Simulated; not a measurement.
# SnY2Sb2Rh2Ir2, r2SCAN: a self-consistent calculation at fixed positions

Program: an electronic-structure code (development build), plane waves with its own PAW datasets. The cell is a stack of two films. It was generated, and needn't be a real material.

## Input

Lengths are in Å, energies in eV and positions fractional. Keys for the starting density, mixing and convergence are left out.

```yaml
crystal:
  lattice:
    - [4.167307, -0.00079, 0.004002]
    - [2.084336, -3.604336, 0.005257]
    - [0.013613, -0.012792, 14.170842]
  atoms:
    - { symbol: Sn, position: [0.1954, 0.038038, 0.206199] }
    - { symbol: "Y", position: [0.506364, 0.370708, 0.111104] }
    - { symbol: "Y", position: [0.859609, 0.701785, 0.302817] }
    - { symbol: Sb, position: [0.95025, 0.218554, 0.503658] }
    - { symbol: Sb, position: [0.281415, 0.536496, 0.776959] }
    - { symbol: Rh, position: [0.282934, 0.551911, 0.57064] }
    - { symbol: Rh, position: [0.625816, 0.865413, 0.848822] }
    - { symbol: Ir, position: [0.619332, 0.877832, 0.643324] }
    - { symbol: Ir, position: [0.953837, 0.210734, 0.919553] }
kpoints:
  mp_grid: { grid: [5, 5, 2], shift: [0.0, 0.5, 0.5] }
magnetization:
  spin_polarized: false
scf:
  occupations: { method: fermi_dirac, width: 0.0115 }
  lower_state_search: "off"
hamiltonian:
  pseudopotentials: { kind: paw }
  xc: r2scan
basis:
  ecutwfc: 500
```

## Result

- Free energy: -63482.6539 eV per cell, -7053.6282 eV per atom (its zero depends on the PAW datasets)
- Energy extrapolated to zero smearing: -63482.6495 eV per cell
- Valence electrons: 134
- k-points at the start of the run: 25
- Spin: not polarised

Electrons near each atom are the smooth valence density's integral over a sphere (radii in Å: Sn 1.40, Y 1.40, Sb 1.40, Rh 1.40, Ir 1.40). The spheres may overlap, only waves up to 11 Å⁻¹ are summed, and the values aren't ionic charges.

| Atom | Electrons |
|---|---|
| Sn 1 | 12.93 |
| Y 2 | 8.96 |
| Y 3 | 8.97 |
| Sb 4 | 13.21 |
| Sb 5 | 13.14 |
| Rh 6 | 16.54 |
| Rh 7 | 16.47 |
| Ir 8 | 15.84 |
| Ir 9 | 15.81 |

Long-wave Fourier components of the smooth valence density, as its integral over the cell times exp(-iG·r), in electrons:

| h k l | d, Å | Re | Im |
|---|---|---|---|
| 0 0 1 | 14.171 | -4.89 | 26.5 |
| 0 0 2 | 7.085 | -6.20 | -5.51 |
| 0 0 3 | 4.724 | -26.8 | 32.6 |
| 1 1 0 | 3.608 | -2.81 | -2.82 |
| 1 0 0 | 3.607 | 0.19 | -2.64 |
| 0 1 0 | 3.604 | 2.95 | 1.29 |
| 0 0 4 | 3.543 | -9.30 | -10.6 |
| 1 1 1 | 3.499 | -10.8 | -15.5 |
| 1 0 1 | 3.496 | -6.73 | -8.33 |
| 1 0 -1 | 3.495 | 1.07 | 19.0 |
| 1 1 -1 | 3.495 | 12.6 | -0.54 |
| 0 1 1 | 3.494 | -2.72 | -13.0 |
| 0 1 -1 | 3.491 | 19.9 | -4.21 |
| 1 1 2 | 3.219 | 28.2 | -15.0 |

This state isn't known to be the ground state.
